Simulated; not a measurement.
# F2K6, a composed functional: a self-consistent calculation at fixed positions

Program: an electronic-structure code (development build), plane waves with its own PAW datasets. The cell is a known structure type with other elements put in, then strained and with its atoms displaced. It was generated, and needn't be a real material.

## Input

Lengths are in Å, energies in eV and positions fractional. Keys for the starting density, mixing and convergence are left out.

```yaml
crystal:
  lattice:
    - [2.863976, 4.776101, -0.010525]
    - [-2.786668, 4.731467, -0.077675]
    - [0.118582, -0.089926, 9.922407]
  atoms:
    - { symbol: F, position: [0.371704, 0.34423, 0.243332] }
    - { symbol: F, position: [0.666227, 0.674138, 0.723395] }
    - { symbol: K, position: [0.332956, 0.371018, 0.568995] }
    - { symbol: K, position: [0.629771, 0.660391, 0.085557] }
    - { symbol: K, position: [0.288539, 0.33344, 0.899677] }
    - { symbol: K, position: [0.633745, 0.718112, 0.426946] }
    - { symbol: K, position: [0.03788, 0.00028, 0.251734] }
    - { symbol: K, position: [0.01542, 0.977492, 0.727719] }
kpoints:
  mp_grid: { grid: [4, 4, 2], shift: [0.0, 0.5, 0.5] }
magnetization:
  spin_polarized: false
scf:
  occupations: { method: cold, width: 0.016 }
  lower_state_search: "off"
hamiltonian:
  pseudopotentials: { kind: paw }
  xc: { exchange: slater, correlation: lyp }
basis:
  ecutwfc: 420
```

## Result

- Free energy: -10434.0838 eV per cell, -1304.2605 eV per atom (its zero depends on the PAW datasets)
- Energy extrapolated to zero smearing: -10434.0838 eV per cell
- Valence electrons: 68
- k-points at the start of the run: 16
- Spin: not polarised

Electrons near each atom are the smooth valence density's integral over a sphere (radii in Å: F 0.96, K 1.40). The spheres may overlap, only waves up to 11 Å⁻¹ are summed, and the values aren't ionic charges.

| Atom | Electrons |
|---|---|
| F 1 | 6.55 |
| F 2 | 6.55 |
| K 3 | 7.83 |
| K 4 | 7.82 |
| K 5 | 7.82 |
| K 6 | 7.83 |
| K 7 | 7.82 |
| K 8 | 7.82 |

Long-wave Fourier components of the smooth valence density, as its integral over the cell times exp(-iG·r), in electrons:

| h k l | d, Å | Re | Im |
|---|---|---|---|
| 0 0 1 | 9.919 | -3.26 | 0.27 |
| 0 0 2 | 4.960 | -12.1 | -3.71 |
| 1 0 0 | 4.891 | -8.51 | -3.83 |
| 0 1 0 | 4.822 | -6.08 | 2.92 |
| 1 1 0 | 4.753 | -3.94 | -1.24 |
| 1 0 1 | 4.407 | 0.64 | 1.97 |
| 0 1 -1 | 4.388 | 0.03 | -1.68 |
| 1 0 -1 | 4.367 | 1.57 | -4.53 |
| 1 1 -1 | 4.318 | 0.38 | 1.33 |
| 0 1 1 | 4.286 | -2.13 | -3.40 |
| 1 1 1 | 4.255 | -1.25 | -4.42 |
| 0 1 -2 | 3.510 | -13.4 | -1.13 |
| 1 0 2 | 3.502 | -7.21 | 2.11 |
| 1 1 -2 | 3.464 | -9.54 | 3.66 |

This state isn't known to be the ground state.
